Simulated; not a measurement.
# SiTb3, LDA: a self-consistent calculation at fixed positions

Program: an electronic-structure code (development build), plane waves with its own PAW datasets. The cell is a known structure type with other elements put in, then strained and with its atoms displaced. It was generated, and needn't be a real material.

## Input

Lengths are in Å, energies in eV and positions fractional. Keys for the starting density, mixing and convergence are left out.

```yaml
crystal:
  lattice:
    - [4.878269, -0.030747, -0.019063]
    - [-0.030747, 4.893236, 0.045108]
    - [-0.019063, 0.045108, 4.85717]
  atoms:
    - { symbol: Si, position: [0.984502, 0.021452, 0.064896] }
    - { symbol: Tb, position: [0.032988, 0.492147, 0.493794] }
    - { symbol: Tb, position: [0.527859, 0.995332, 0.515751] }
    - { symbol: Tb, position: [0.552046, 0.549438, 0.056172] }
kpoints:
  mp_grid: { grid: [4, 4, 4], shift: [0.5, 0.5, 0.0] }
magnetization:
  spin_polarized: false
scf:
  occupations: { method: fermi_dirac, width: 0.0169 }
  lower_state_search: "off"
hamiltonian:
  pseudopotentials: { kind: paw }
  xc: lda
basis:
  ecutwfc: 420
```

## Result

- Free energy: -29795.2798 eV per cell, -7448.8200 eV per atom (its zero depends on the PAW datasets)
- Energy extrapolated to zero smearing: -29795.2158 eV per cell
- Valence electrons: 61
- k-points at the start of the run: 32
- Spin: not polarised

Electrons near each atom are the smooth valence density's integral over a sphere (radii in Å: Si 1.40, Tb 1.40). The spheres may overlap, only waves up to 11 Å⁻¹ are summed, and the values aren't ionic charges.

| Atom | Electrons |
|---|---|
| Si 1 | 3.00 |
| Tb 2 | 16.92 |
| Tb 3 | 16.91 |
| Tb 4 | 16.93 |

Long-wave Fourier components of the smooth valence density, as its integral over the cell times exp(-iG·r), in electrons:

| h k l | d, Å | Re | Im |
|---|---|---|---|
| 0 1 0 | 4.892 | -12.0 | 4.05 |
| 1 0 0 | 4.878 | -12.0 | 4.73 |
| 0 0 1 | 4.856 | -13.8 | -5.46 |
| 0 1 1 | 3.479 | -8.77 | 9.17 |
| 1 -1 0 | 3.476 | -10.6 | 6.05 |
| 1 0 -1 | 3.455 | -11.1 | 2.57 |
| 1 1 0 | 3.433 | -13.4 | -3.83 |
| 1 0 1 | 3.429 | -8.70 | 6.24 |
| 0 1 -1 | 3.415 | -11.1 | -1.64 |
| 1 -1 -1 | 2.852 | 33.0 | -0.23 |
| 1 1 1 | 2.813 | 28.5 | -13.6 |
| 1 -1 1 | 2.802 | 32.4 | -9.79 |
| 1 1 -1 | 2.793 | 33.0 | -5.46 |
| 0 2 0 | 2.446 | 27.9 | -4.27 |

This state isn't known to be the ground state.
